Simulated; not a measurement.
# Lu3Tl9Sc2Sn6, a composed functional: a self-consistent calculation at fixed positions

Program: an electronic-structure code (development build), plane waves with its own PAW datasets. The cell is a stack of two films. It was generated, and needn't be a real material.

## Input

Lengths are in Å, energies in eV and positions fractional. Keys for the starting density, mixing and convergence are left out.

```yaml
crystal:
  lattice:
    - [4.591236, -0.067571, -0.010867]
    - [0.067571, -4.519505, 0.022785]
    - [-0.055894, -0.117196, 22.967081]
  atoms:
    - { symbol: Lu, position: [0.891324, 0.939169, 0.152246] }
    - { symbol: Lu, position: [0.827652, 0.066294, 0.345529] }
    - { symbol: Lu, position: [0.837355, 0.951797, 0.554796] }
    - { symbol: Tl, position: [0.879981, 0.517277, 0.048527] }
    - { symbol: Tl, position: [0.88359, 0.477356, 0.247617] }
    - { symbol: Tl, position: [0.931876, 0.41954, 0.453415] }
    - { symbol: Tl, position: [0.360298, 0.450086, 0.135286] }
    - { symbol: Tl, position: [0.381836, 0.448438, 0.352404] }
    - { symbol: Tl, position: [0.37335, 0.461944, 0.554738] }
    - { symbol: Tl, position: [0.391884, 0.972345, 0.052456] }
    - { symbol: Tl, position: [0.349296, 0.963861, 0.253122] }
    - { symbol: Tl, position: [0.371971, 0.953806, 0.446168] }
    - { symbol: Sc, position: [0.056243, 0.417515, 0.658886] }
    - { symbol: Sc, position: [0.02269, 0.468485, 0.863503] }
    - { symbol: Sn, position: [0.029447, 0.999502, 0.764425] }
    - { symbol: Sn, position: [0.028396, 0.948532, 0.93683] }
    - { symbol: Sn, position: [0.518272, 0.955304, 0.65184] }
    - { symbol: Sn, position: [0.549841, 0.952285, 0.837354] }
    - { symbol: Sn, position: [0.525211, 0.416869, 0.759963] }
    - { symbol: Sn, position: [0.543448, 0.424415, 0.943054] }
kpoints:
  mp_grid: { grid: [4, 4, 1], shift: [0.5, 0.5, 0.0] }
magnetization:
  spin_polarized: false
scf:
  occupations: { method: fermi_dirac }
  lower_state_search: "off"
hamiltonian:
  pseudopotentials: { kind: paw }
  xc: { exchange: b88, correlation: pbe }
basis:
  ecutwfc: 420
```

## Result

- Free energy: -188229.9035 eV per cell, -9411.4952 eV per atom (its zero depends on the PAW datasets)
- Energy extrapolated to zero smearing: -188229.7044 eV per cell
- Valence electrons: 298
- k-points at the start of the run: 8
- Spin: not polarised

Electrons near each atom are the smooth valence density's integral over a sphere (radii in Å: Lu 1.40, Tl 1.40, Sc 1.40, Sn 1.40). The spheres may overlap, only waves up to 11 Å⁻¹ are summed, and the values aren't ionic charges.

| Atom | Electrons |
|---|---|
| Lu 1 | 22.87 |
| Lu 2 | 22.99 |
| Lu 3 | 22.93 |
| Tl 4 | 11.43 |
| Tl 5 | 11.44 |
| Tl 6 | 11.42 |
| Tl 7 | 11.46 |
| Tl 8 | 11.50 |
| Tl 9 | 11.46 |
| Tl 10 | 11.42 |
| Tl 11 | 11.41 |
| Tl 12 | 11.40 |
| Sc 13 | 9.48 |
| Sc 14 | 9.66 |
| Sn 15 | 12.38 |
| Sn 16 | 12.33 |
| Sn 17 | 12.38 |
| Sn 18 | 12.45 |
| Sn 19 | 12.37 |
| Sn 20 | 12.31 |

Long-wave Fourier components of the smooth valence density, as its integral over the cell times exp(-iG·r), in electrons:

| h k l | d, Å | Re | Im |
|---|---|---|---|
| 0 0 1 | 22.966 | -6.16 | -11.3 |
| 0 0 2 | 11.483 | -1.88 | -1.29 |
| 0 0 3 | 7.655 | -10.3 | 2.88 |
| 0 0 4 | 5.742 | -19.3 | -18.0 |
| 0 0 5 | 4.593 | -1.66 | 35.8 |
| 1 0 0 | 4.590 | 15.0 | 25.6 |
| 0 1 0 | 4.518 | 38.0 | -7.62 |
| 1 0 -1 | 4.505 | -8.00 | 7.44 |
| 1 0 1 | 4.496 | 8.64 | -22.9 |
| 0 1 1 | 4.441 | -12.4 | 1.71 |
| 0 1 -1 | 4.424 | -12.1 | 16.3 |
| 1 0 -2 | 4.269 | 0.79 | 5.75 |
| 1 0 2 | 4.255 | 1.00 | -4.54 |
| 0 1 2 | 4.219 | 12.1 | 1.91 |

This state isn't known to be the ground state.
